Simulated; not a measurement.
# CaMg2Bi2, a composed functional: a self-consistent calculation at fixed positions

Program: an electronic-structure code (development build), plane waves with its own PAW datasets. The cell is strained, with displaced atoms. It was generated, and needn't be a real material.

## Input

Lengths are in Å, energies in eV and positions fractional. Keys for the starting density, mixing and convergence are left out.

```yaml
crystal:
  lattice:
    - [4.696612, -0.026777, -0.06412]
    - [-2.371496, 4.231645, 0.027342]
    - [-0.10386, -0.008824, 7.378145]
  atoms:
    - { symbol: Ca, position: [0.990111, 0.997692, 0.996808] }
    - { symbol: Mg, position: [0.323861, 0.645506, 0.623591] }
    - { symbol: Mg, position: [0.659051, 0.32584, 0.370123] }
    - { symbol: Bi, position: [0.337756, 0.670354, 0.246915] }
    - { symbol: Bi, position: [0.674294, 0.328601, 0.765217] }
kpoints:
  mp_grid: { grid: [5, 4, 3], shift: [0.5, 0.5, 0.5] }
magnetization:
  spin_polarized: false
scf:
  occupations: { method: gaussian, width: 0.024 }
  lower_state_search: "off"
hamiltonian:
  pseudopotentials: { kind: paw }
  xc: { exchange: r2scan, correlation: pbe }
basis:
  ecutwfc: 500
```

## Result

- Free energy: -30496.5139 eV per cell, -6099.3028 eV per atom (its zero depends on the PAW datasets)
- Energy extrapolated to zero smearing: -30496.5139 eV per cell
- Valence electrons: 60
- k-points at the start of the run: 30
- Spin: not polarised

Electrons near each atom are the smooth valence density's integral over a sphere (radii in Å: Ca 1.40, Mg 1.40, Bi 1.40). The spheres may overlap, only waves up to 11 Å⁻¹ are summed, and the values aren't ionic charges.

| Atom | Electrons |
|---|---|
| Ca 1 | 8.35 |
| Mg 2 | 8.87 |
| Mg 3 | 8.85 |
| Bi 4 | 13.10 |
| Bi 5 | 13.08 |

Long-wave Fourier components of the smooth valence density, as its integral over the cell times exp(-iG·r), in electrons:

| h k l | d, Å | Re | Im |
|---|---|---|---|
| 0 0 1 | 7.376 | -2.59 | -0.13 |
| 0 1 0 | 4.218 | -11.8 | -0.70 |
| 1 -1 0 | 4.122 | -11.8 | 1.07 |
| 1 0 0 | 4.083 | -11.3 | 0.40 |
| 0 0 2 | 3.688 | -13.1 | 1.73 |
| 0 1 -1 | 3.666 | 3.85 | 0.28 |
| 0 1 1 | 3.658 | 19.4 | -0.73 |
| 1 -1 -1 | 3.634 | 4.15 | -0.59 |
| 1 0 -1 | 3.611 | 18.3 | 0.13 |
| 1 -1 1 | 3.563 | 17.0 | -0.71 |
| 1 0 1 | 3.534 | 4.03 | 2.87 |
| 1 -1 -2 | 2.781 | -0.42 | 1.17 |
| 0 1 -2 | 2.780 | -0.72 | -0.28 |
| 0 1 2 | 2.773 | 25.0 | 1.20 |

This state isn't known to be the ground state.
